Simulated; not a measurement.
# K2MnSe2O6, PBE: a self-consistent calculation at fixed positions

Program: an electronic-structure code (development build), plane waves with its own PAW datasets. The cell matches entry 2001032 of the Crystallography Open Database, at 0.978 times its volume per atom.

## Input

Lengths are in Å, energies in eV and positions fractional. Keys for the starting density, mixing and convergence are left out.

```yaml
crystal:
  lattice:
    - [2.786245, 4.825914, 0.0]
    - [-2.786245, 4.825914, 0.0]
    - [0.0, -3.217276, 6.175221]
  atoms:
    - { symbol: K, position: [0.19504, 0.19504, 0.58512] }
    - { symbol: K, position: [0.80496, 0.80496, 0.41488] }
    - { symbol: Mn, position: [0.0, 0.0, 0.0] }
    - { symbol: Se, position: [0.62803, 0.62803, 0.88409] }
    - { symbol: Se, position: [0.37197, 0.37197, 0.11591] }
    - { symbol: O, position: [0.74849, 0.27419, 0.77117] }
    - { symbol: O, position: [0.74849, 0.74849, 0.77117] }
    - { symbol: O, position: [0.27419, 0.74849, 0.77117] }
    - { symbol: O, position: [0.25151, 0.72581, 0.22883] }
    - { symbol: O, position: [0.72581, 0.25151, 0.22883] }
    - { symbol: O, position: [0.25151, 0.25151, 0.22883] }
kpoints:
  mp_grid: { grid: [4, 4, 3], shift: [0.5, 0.5, 0.0] }
magnetization:
  spin_polarized: false
scf:
  occupations: { method: fermi_dirac }
  lower_state_search: "off"
hamiltonian:
  pseudopotentials: { kind: paw }
  xc: pbe
basis:
  ecutwfc: 420
```

## Result

- Free energy: -21314.0292 eV per cell, -1937.6390 eV per atom (its zero depends on the PAW datasets)
- Energy extrapolated to zero smearing: -21313.9053 eV per cell
- Valence electrons: 101
- k-points at the start of the run: 16
- Spin: not polarised

Electrons near each atom are the smooth valence density's integral over a sphere (radii in Å: K 1.40, Mn 1.40, Se 1.40, O 0.95). The spheres may overlap, only waves up to 11 Å⁻¹ are summed, and the values aren't ionic charges.

| Atom | Electrons |
|---|---|
| K 1 | 7.86 |
| K 2 | 7.86 |
| Mn 3 | 14.23 |
| Se 4 | 17.11 |
| Se 5 | 17.11 |
| O 6 | 5.76 |
| O 7 | 5.76 |
| O 8 | 5.76 |
| O 9 | 5.76 |
| O 10 | 5.76 |
| O 11 | 5.76 |

Long-wave Fourier components of the smooth valence density, as its integral over the cell times exp(-iG·r), in electrons:

| h k l | d, Å | Re | Im |
|---|---|---|---|
| 0 0 1 | 6.175 | 26.1 | 0.00 |
| 1 0 0 | 4.670 | -2.80 | 0.00 |
| 0 1 0 | 4.670 | -2.80 | 0.00 |
| 1 1 -1 | 4.670 | -2.80 | 0.00 |
| 0 1 -1 | 4.280 | 11.5 | 0.00 |
| 1 0 -1 | 4.280 | 11.5 | 0.00 |
| 1 1 0 | 4.280 | 11.5 | 0.00 |
| 1 0 1 | 3.342 | -19.1 | 0.00 |
| 0 1 1 | 3.342 | -19.1 | 0.00 |
| 1 1 -2 | 3.342 | -19.1 | 0.00 |
| 0 0 2 | 3.088 | -8.18 | 0.00 |
| 0 1 -2 | 2.939 | 36.9 | 0.00 |
| 1 0 -2 | 2.939 | 36.9 | 0.00 |
| 1 1 1 | 2.939 | 36.9 | 0.00 |

This state isn't known to be the ground state.
